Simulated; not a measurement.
# O6Ba2MoMn, PBE +U: a self-consistent calculation at fixed positions

Program: an electronic-structure code (development build), plane waves with its own PAW datasets. The cell is strained, with displaced atoms. It was generated, and needn't be a real material.

## Input

Lengths are in Å, energies in eV and positions fractional. Keys for the starting density, mixing and convergence are left out.

```yaml
crystal:
  lattice:
    - [-0.150341, 3.869098, 4.105876]
    - [4.019949, -0.155883, 4.111419]
    - [4.100478, 3.95517, -0.236413]
  atoms:
    - { symbol: O, position: [0.738302, 0.263262, 0.262708] }
    - { symbol: O, position: [0.264986, 0.737674, 0.267112] }
    - { symbol: O, position: [0.273952, 0.736239, 0.739849] }
    - { symbol: O, position: [0.741836, 0.261405, 0.730917] }
    - { symbol: O, position: [0.248969, 0.263542, 0.736647] }
    - { symbol: O, position: [0.737271, 0.73424, 0.264209] }
    - { symbol: Ba, position: [0.253447, 0.253419, 0.2543] }
    - { symbol: Ba, position: [0.755256, 0.754726, 0.745548] }
    - { symbol: Mo, position: [0.505119, 0.506136, 0.492862], spin: 2.0 }
    - { symbol: Mn, position: [0.007346, 0.991581, 0.993389], spin: -4.5 }
kpoints:
  mp_grid: { grid: [4, 4, 4], shift: [0.0, 0.0, 0.5] }
magnetization:
  spin_polarized: true
scf:
  occupations: { method: gaussian, width: 0.1965 }
hamiltonian:
  pseudopotentials: { kind: paw }
  xc: pbe
  hubbard:
    projectors: all-electron-ortho-atomic
    sites:
      - { species: Mn, l: d, u: 4.61, j: 0.75 }
      - { species: Mo, l: d, u: 1.86, j: 0.95 }
basis:
  ecutwfc: 420
```

## Result

- Free energy: -24164.9058 eV per cell, -2416.4906 eV per atom (its zero depends on the PAW datasets)
- Energy extrapolated to zero smearing: -24164.9058 eV per cell
- Valence electrons: 85
- k-points at the start of the run: 32
- Spin: collinear
- Total spin moment of the cell: about -5.0 μB

Electrons near each atom are the smooth valence density's integral over a sphere (radii in Å: O 0.95, Ba 1.40, Mo 1.40, Mn 1.40). The spheres may overlap, only waves up to 11 Å⁻¹ are summed, and the values aren't ionic charges. The spin moments are the program's own, from other spheres that don't overlap.

| Atom | Electrons | Spin moment, μB |
|---|---|---|
| O 1 | 5.68 | -0.02 |
| O 2 | 5.75 | -0.02 |
| O 3 | 5.70 | -0.03 |
| O 4 | 5.73 | -0.02 |
| O 5 | 5.65 | -0.03 |
| O 6 | 5.69 | -0.02 |
| Ba 7 | 7.39 | 0.00 |
| Ba 8 | 7.39 | 0.00 |
| Mo 9 | 13.55 | -0.06 |
| Mn 10 | 14.22 | -4.12 |

Long-wave Fourier components of the smooth valence density, as its integral over the cell times exp(-iG·r), in electrons:

| h k l | d, Å | Re | Im |
|---|---|---|---|
| 0 0 1 | 4.898 | -1.31 | 0.11 |
| 0 1 0 | 4.784 | -0.63 | 0.99 |
| 1 0 0 | 4.765 | -0.27 | -0.23 |
| 1 1 1 | 4.543 | 0.24 | 0.83 |
| 1 1 0 | 4.216 | 21.3 | -1.14 |
| 0 1 1 | 4.130 | 21.3 | 1.67 |
| 1 0 1 | 3.984 | 21.4 | 0.44 |
| 1 0 -1 | 3.037 | 15.9 | -2.09 |
| 0 1 -1 | 2.986 | 15.8 | -0.66 |
| 1 -1 0 | 2.896 | 15.1 | -0.08 |
| 1 2 1 | 2.871 | 14.8 | -0.11 |
| 1 1 2 | 2.840 | 14.7 | 1.62 |
| 2 1 1 | 2.813 | 14.4 | -2.09 |
| 1 1 -1 | 2.604 | 3.30 | 0.56 |

This state isn't known to be the ground state.
